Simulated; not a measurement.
# Ba3In2Br2O5, r2SCAN: a self-consistent calculation at fixed positions

Program: an electronic-structure code (development build), plane waves with its own PAW datasets. The cell is strained, with displaced atoms. It was generated, and needn't be a real material.

## Input

Lengths are in Å, energies in eV and positions fractional. Keys for the starting density, mixing and convergence are left out.

```yaml
crystal:
  lattice:
    - [-0.007281, 4.414756, -0.036656]
    - [4.218832, -0.007281, -0.006613]
    - [2.125871, 2.315117, -12.879986]
  atoms:
    - { symbol: Ba, position: [0.48897, 0.492285, 0.003638] }
    - { symbol: Ba, position: [0.332285, 0.333134, 0.307669] }
    - { symbol: Ba, position: [0.653326, 0.638832, 0.686877] }
    - { symbol: In, position: [0.090087, 0.076095, 0.840085] }
    - { symbol: In, position: [0.903482, 0.921943, 0.159846] }
    - { symbol: Br, position: [0.18893, 0.209463, 0.58819] }
    - { symbol: Br, position: [0.786848, 0.797297, 0.412162] }
    - { symbol: O, position: [0.587292, 0.075748, 0.820407] }
    - { symbol: O, position: [0.090569, 0.59635, 0.818273] }
    - { symbol: O, position: [0.405909, 0.916197, 0.175488] }
    - { symbol: O, position: [0.916977, 0.41259, 0.179644] }
    - { symbol: O, position: [0.000746, 0.993609, 0.002857] }
kpoints:
  mp_grid: { grid: [4, 4, 2], shift: [0.5, 0.0, 0.0] }
magnetization:
  spin_polarized: false
scf:
  occupations: { method: gaussian, width: 0.2873 }
  lower_state_search: "off"
hamiltonian:
  pseudopotentials: { kind: paw }
  xc: r2scan
basis:
  ecutwfc: 500
```

## Result

- Free energy: -37561.3887 eV per cell, -3130.1157 eV per atom (its zero depends on the PAW datasets)
- Energy extrapolated to zero smearing: -37561.3887 eV per cell
- Valence electrons: 100
- k-points at the start of the run: 16
- Spin: not polarised

Electrons near each atom are the smooth valence density's integral over a sphere (radii in Å: Ba 1.40, In 1.40, Br 1.40, O 0.95). The spheres may overlap, only waves up to 11 Å⁻¹ are summed, and the values aren't ionic charges.

| Atom | Electrons |
|---|---|
| Ba 1 | 7.30 |
| Ba 2 | 7.39 |
| Ba 3 | 7.38 |
| In 4 | 11.58 |
| In 5 | 11.66 |
| Br 6 | 6.16 |
| Br 7 | 6.15 |
| O 8 | 5.65 |
| O 9 | 5.68 |
| O 10 | 5.66 |
| O 11 | 5.69 |
| O 12 | 5.72 |

Long-wave Fourier components of the smooth valence density, as its integral over the cell times exp(-iG·r), in electrons:

| h k l | d, Å | Re | Im |
|---|---|---|---|
| 0 0 1 | 12.857 | 20.6 | -0.31 |
| 0 0 2 | 6.428 | -16.4 | -1.22 |
| 1 0 1 | 4.363 | 12.5 | -0.75 |
| 1 0 0 | 4.338 | 12.6 | -0.56 |
| 0 0 3 | 4.286 | -17.9 | -0.78 |
| 0 1 1 | 4.165 | 12.3 | -0.07 |
| 0 1 0 | 4.161 | 13.1 | -0.06 |
| 1 0 2 | 3.952 | 5.97 | 0.10 |
| 1 0 -1 | 3.898 | 3.49 | -0.57 |
| 0 1 2 | 3.790 | 4.26 | 1.22 |
| 0 1 -1 | 3.780 | 6.25 | 0.72 |
| 1 0 3 | 3.378 | -6.02 | 0.45 |
| 1 0 -2 | 3.322 | -7.77 | 0.22 |
| 0 1 3 | 3.267 | -7.01 | -1.10 |

This state isn't known to be the ground state.
